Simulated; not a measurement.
# Mn2P2Rb2, PBE +U with spin-orbit coupling: a self-consistent calculation at fixed positions

Program: an electronic-structure code (development build), plane waves with its own PAW datasets. The cell is strained, with displaced atoms. It was generated, and needn't be a real material.

## Input

Lengths are in Å, energies in eV and positions fractional. Keys for the starting density, mixing and convergence are left out.

```yaml
crystal:
  lattice:
    - [4.420826, -0.009403, -0.011349]
    - [-0.009403, 4.360795, 0.0255]
    - [-0.021164, 0.047551, 8.142]
  atoms:
    - { symbol: Mn, position: [0.010326, 0.023752, 0.020323], spin: 4.5, spin_axis: [-0.0026, 0.00584, 0.99998] }
    - { symbol: Mn, position: [0.53053, 0.495224, 0.004889], spin: 4.5, spin_axis: [-0.0026, 0.00584, 0.99998] }
    - { symbol: P, position: [0.999048, 0.490522, 0.178232] }
    - { symbol: P, position: [0.505981, 0.998972, 0.819018] }
    - { symbol: Rb, position: [0.001503, 0.48087, 0.648661] }
    - { symbol: Rb, position: [0.50798, 0.987574, 0.360374] }
kpoints:
  mp_grid: { grid: [4, 4, 3], shift: [0.5, 0.5, 0.5] }
magnetization:
  noncollinear: true
  spin_orbit: true
scf:
  occupations: { method: fermi_dirac }
hamiltonian:
  pseudopotentials: { kind: paw_fr }
  xc: pbe
  hubbard:
    projectors: all-electron-ortho-atomic
    sites: [{ species: Mn, l: d, u_eff: 6.07 }]
basis:
  ecutwfc: 420
```

## Result

- Free energy: -15843.9155 eV per cell, -2640.6526 eV per atom (its zero depends on the PAW datasets)
- Energy extrapolated to zero smearing: -15843.9155 eV per cell
- Valence electrons: 58
- k-points at the start of the run: 48
- Spin: spinor wavefunctions
- Total spin moment of the cell: about (0.0, 0.0, 0.0) μB

Electrons near each atom are the smooth valence density's integral over a sphere (radii in Å: Mn 1.40, P 1.39, Rb 1.40). The spheres may overlap, only waves up to 11 Å⁻¹ are summed, and the values aren't ionic charges. The spin moments are the program's own, under a smooth weight round each atom that overlaps its neighbours', so an atom can show some of a neighbour's spin and they needn't add up to the total.

| Atom | Electrons | Spin moment (x, y, z), μB |
|---|---|---|
| Mn 1 | 13.94 | 0.01, -0.02, -4.22 |
| Mn 2 | 13.92 | -0.01, 0.03, 4.22 |
| P 3 | 4.60 | 0.00, 0.00, -0.01 |
| P 4 | 4.45 | 0.00, 0.00, 0.00 |
| Rb 5 | 7.49 | 0.00, 0.00, 0.00 |
| Rb 6 | 7.49 | 0.00, 0.00, 0.00 |

Eigenvalues of the Hubbard occupation matrices (spin and orbital together):

- Mn 1 3d: 0.03 0.04 0.06 0.06 0.07 0.99 0.99 0.99 0.99 1.00
- Mn 2 3d: 0.03 0.05 0.06 0.06 0.07 0.99 0.99 0.99 0.99 1.00

Long-wave Fourier components of the smooth valence density, as the integral over the cell of the density times exp(-iG·r), in electrons:

| h k l | d, Å | Re | Im |
|---|---|---|---|
| 0 0 1 | 8.142 | 22.2 | -1.88 |
| 1 0 0 | 4.421 | 0.22 | 1.94 |
| 0 1 0 | 4.361 | -0.11 | -2.62 |
| 0 0 2 | 4.071 | 16.6 | -3.64 |
| 1 0 -1 | 3.893 | 0.23 | -0.77 |
| 1 0 1 | 3.877 | 0.53 | 3.55 |
| 0 1 1 | 3.863 | -0.07 | -6.38 |
| 0 1 -1 | 3.825 | -0.93 | 2.34 |
| 1 -1 0 | 3.111 | 7.99 | -0.11 |
| 1 1 0 | 3.098 | 7.90 | -4.59 |
| 1 0 -2 | 3.002 | -0.25 | 14.1 |
| 0 1 2 | 2.993 | -1.32 | 7.21 |
| 1 0 2 | 2.987 | -0.88 | -11.5 |
| 0 1 -2 | 2.958 | 1.28 | -10.3 |

This state isn't known to be the ground state.
